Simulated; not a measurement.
# Ge2Er2, r2SCAN: a self-consistent calculation at fixed positions

Program: an electronic-structure code (development build), plane waves with its own PAW datasets. The cell is a known structure type with other elements put in, then strained and with its atoms displaced. It was generated, and needn't be a real material.

## Input

Lengths are in Å, energies in eV and positions fractional. Keys for the starting density, mixing and convergence are left out.

```yaml
crystal:
  lattice:
    - [4.298378, 0.005978, -0.007429]
    - [2.141813, -5.269646, -0.014733]
    - [0.006693, -0.008043, -3.860538]
  atoms:
    - { symbol: Ge, position: [0.431627, 0.168722, 0.71236] }
    - { symbol: Ge, position: [0.594294, 0.820086, 0.277114] }
    - { symbol: Er, position: [0.16469, 0.693808, 0.740649] }
    - { symbol: Er, position: [0.851232, 0.275858, 0.208007] }
kpoints:
  mp_grid: { grid: [5, 4, 5], shift: [0.5, 0.0, 0.5] }
magnetization:
  spin_polarized: false
scf:
  occupations: { method: fermi_dirac }
  lower_state_search: standard
hamiltonian:
  pseudopotentials: { kind: paw }
  xc: r2scan
basis:
  ecutwfc: 500
```

## Result

- Free energy: -32802.3237 eV per cell, -8200.5809 eV per atom (its zero depends on the PAW datasets)
- Energy extrapolated to zero smearing: -32801.9506 eV per cell
- Valence electrons: 72
- k-points at the start of the run: 51
- Spin: not polarised

Electrons near each atom are the smooth valence density's integral over a sphere (radii in Å: Ge 1.40, Er 1.40). The spheres may overlap, only waves up to 11 Å⁻¹ are summed, and the values aren't ionic charges.

| Atom | Electrons |
|---|---|
| Ge 1 | 13.15 |
| Ge 2 | 13.12 |
| Er 3 | 20.03 |
| Er 4 | 20.01 |

Long-wave Fourier components of the smooth valence density, as its integral over the cell times exp(-iG·r), in electrons:

| h k l | d, Å | Re | Im |
|---|---|---|---|
| 0 1 0 | 5.273 | 1.66 | -0.52 |
| 1 0 0 | 3.984 | -0.70 | 0.65 |
| 1 1 0 | 3.977 | 3.90 | 1.89 |
| 0 0 1 | 3.861 | -1.13 | 0.40 |
| 0 1 1 | 3.121 | -12.9 | -6.43 |
| 0 1 -1 | 3.109 | 8.59 | -1.87 |
| 1 1 1 | 2.776 | -25.1 | -3.71 |
| 1 0 1 | 2.775 | 36.4 | 2.10 |
| 1 0 -1 | 2.770 | -26.3 | 5.10 |
| 1 1 -1 | 2.763 | 35.2 | -3.61 |
| 1 -1 0 | 2.725 | -24.8 | 3.65 |
| 1 2 0 | 2.717 | -21.9 | -3.41 |
| 0 2 0 | 2.636 | -33.3 | -5.12 |
| 1 2 1 | 2.228 | -27.6 | -4.03 |

This state isn't known to be the ground state.
